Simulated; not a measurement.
# Sb2Tl2Mg2Cd, a composed functional: a self-consistent calculation at fixed positions

Program: an electronic-structure code (development build), plane waves with its own PAW datasets. The cell is a crystal's, with a point defect. It was generated, and needn't be a real material.

## Input

Lengths are in Å, energies in eV and positions fractional. Keys for the starting density, mixing and convergence are left out.

```yaml
crystal:
  lattice:
    - [4.951668, -0.021933, 0.000445]
    - [-0.021933, 4.946849, 0.029144]
    - [0.000694, 0.045429, 7.698021]
  atoms:
    - { symbol: Sb, position: [0.272209, 0.224199, 0.698563] }
    - { symbol: Sb, position: [0.757609, 0.732018, 0.268385] }
    - { symbol: Tl, position: [0.717238, 0.210091, 0.993255] }
    - { symbol: Tl, position: [0.260061, 0.746969, 0.990407] }
    - { symbol: Mg, position: [0.276763, 0.222804, 0.329503] }
    - { symbol: Mg, position: [0.723466, 0.767608, 0.701772] }
    - { symbol: Cd, position: [0.306044, 0.770782, 0.477429] }
kpoints:
  mp_grid: { grid: [4, 4, 3], shift: [0.5, 0.5, 0.0] }
magnetization:
  spin_polarized: false
scf:
  occupations: { method: fermi_dirac }
  lower_state_search: "off"
hamiltonian:
  pseudopotentials: { kind: paw }
  xc: { exchange: pbe, correlation: pbe }
basis:
  ecutwfc: 420
```

## Result

- Free energy: -47958.2871 eV per cell, -6851.1839 eV per atom (its zero depends on the PAW datasets)
- Energy extrapolated to zero smearing: -47958.2310 eV per cell
- Valence electrons: 96
- k-points at the start of the run: 24
- Spin: not polarised

Electrons near each atom are the smooth valence density's integral over a sphere (radii in Å: Sb 1.40, Tl 1.40, Mg 1.40, Cd 1.40). The spheres may overlap, only waves up to 11 Å⁻¹ are summed, and the values aren't ionic charges.

| Atom | Electrons |
|---|---|
| Sb 1 | 13.09 |
| Sb 2 | 13.06 |
| Tl 3 | 11.29 |
| Tl 4 | 11.28 |
| Mg 5 | 8.89 |
| Mg 6 | 8.78 |
| Cd 7 | 18.93 |

Long-wave Fourier components of the smooth valence density, as its integral over the cell times exp(-iG·r), in electrons:

| h k l | d, Å | Re | Im |
|---|---|---|---|
| 0 0 1 | 7.698 | -8.34 | -1.34 |
| 1 0 0 | 4.952 | -12.5 | -16.0 |
| 0 1 0 | 4.946 | 7.48 | 17.3 |
| 0 1 1 | 4.184 | 7.66 | -9.41 |
| 1 0 1 | 4.165 | 9.58 | 16.9 |
| 1 0 -1 | 4.164 | -0.55 | 19.8 |
| 0 1 -1 | 4.139 | -10.3 | -14.1 |
| 0 0 2 | 3.849 | 2.69 | 4.28 |
| 1 -1 0 | 3.515 | 3.25 | -0.73 |
| 1 1 0 | 3.484 | -6.65 | -5.04 |
| 1 -1 -1 | 3.207 | -7.91 | -1.62 |
| 1 -1 1 | 3.188 | -12.9 | 0.65 |
| 1 1 1 | 3.184 | 10.3 | 8.46 |
| 1 1 -1 | 3.164 | 12.3 | 10.8 |

This state isn't known to be the ground state.
